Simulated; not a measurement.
# V4O6, PBEsol: a self-consistent calculation at fixed positions

Program: an electronic-structure code (development build), plane waves with its own PAW datasets. The cell matches entry 1011066 of the Crystallography Open Database, at 1.000 times its volume per atom.

## Input

Lengths are in Å, energies in eV and positions fractional. Keys for the starting density, mixing and convergence are left out.

```yaml
crystal:
  lattice:
    - [5.46, 0.0, 0.0]
    - [3.22317, 4.40713, 0.0]
    - [3.22317, 1.63591, 4.09226]
  atoms:
    - { symbol: V, position: [0.1, 0.1, 0.1] }
    - { symbol: V, position: [0.4, 0.4, 0.4] }
    - { symbol: V, position: [0.9, 0.9, 0.9] }
    - { symbol: V, position: [0.6, 0.6, 0.6] }
    - { symbol: O, position: [0.7, 0.8, 0.25] }
    - { symbol: O, position: [0.25, 0.7, 0.8] }
    - { symbol: O, position: [0.8, 0.25, 0.7] }
    - { symbol: O, position: [0.3, 0.2, 0.75] }
    - { symbol: O, position: [0.75, 0.3, 0.2] }
    - { symbol: O, position: [0.2, 0.75, 0.3] }
kpoints:
  mp_grid: { grid: [5, 5, 5], shift: [0.0, 0.0, 0.0] }
magnetization:
  spin_polarized: false
scf:
  occupations: { method: fermi_dirac, width: 0.018 }
  lower_state_search: "off"
hamiltonian:
  pseudopotentials: { kind: paw }
  xc: pbesol
basis:
  ecutwfc: 420
```

## Result

- Free energy: -14881.1551 eV per cell, -1488.1155 eV per atom (its zero depends on the PAW datasets)
- Energy extrapolated to zero smearing: -14881.1496 eV per cell
- Valence electrons: 88
- k-points at the start of the run: 19
- Spin: not polarised

Electrons near each atom are the smooth valence density's integral over a sphere (radii in Å: V 1.40, O 0.95). The spheres may overlap, only waves up to 11 Å⁻¹ are summed, and the values aren't ionic charges.

| Atom | Electrons |
|---|---|
| V 1 | 17.76 |
| V 2 | 17.76 |
| V 3 | 17.76 |
| V 4 | 17.76 |
| O 5 | 6.57 |
| O 6 | 6.57 |
| O 7 | 6.57 |
| O 8 | 6.57 |
| O 9 | 6.57 |
| O 10 | 6.57 |

Long-wave Fourier components of the smooth valence density, as its integral over the cell times exp(-iG·r), in electrons:

| h k l | d, Å | Re | Im |
|---|---|---|---|
| 0 1 1 | 3.649 | 20.7 | 0.00 |
| 1 0 1 | 3.649 | 20.7 | 0.00 |
| 1 1 0 | 3.649 | 20.7 | 0.00 |
| 1 1 2 | 2.705 | -32.5 | 0.00 |
| 1 2 1 | 2.705 | -32.5 | 0.00 |
| 2 1 1 | 2.705 | -32.5 | 0.00 |
| 0 1 -1 | 2.471 | 20.7 | 0.00 |
| 1 0 -1 | 2.471 | 20.7 | 0.00 |
| 1 -1 0 | 2.471 | 20.7 | 0.00 |
| 2 2 2 | 2.328 | -43.9 | 0.00 |
| 0 1 2 | 2.183 | -8.32 | 0.00 |
| 0 2 1 | 2.183 | 8.32 | 0.00 |
| 1 0 2 | 2.183 | 8.32 | 0.00 |
| 1 2 0 | 2.183 | -8.32 | 0.00 |

This state isn't known to be the ground state.
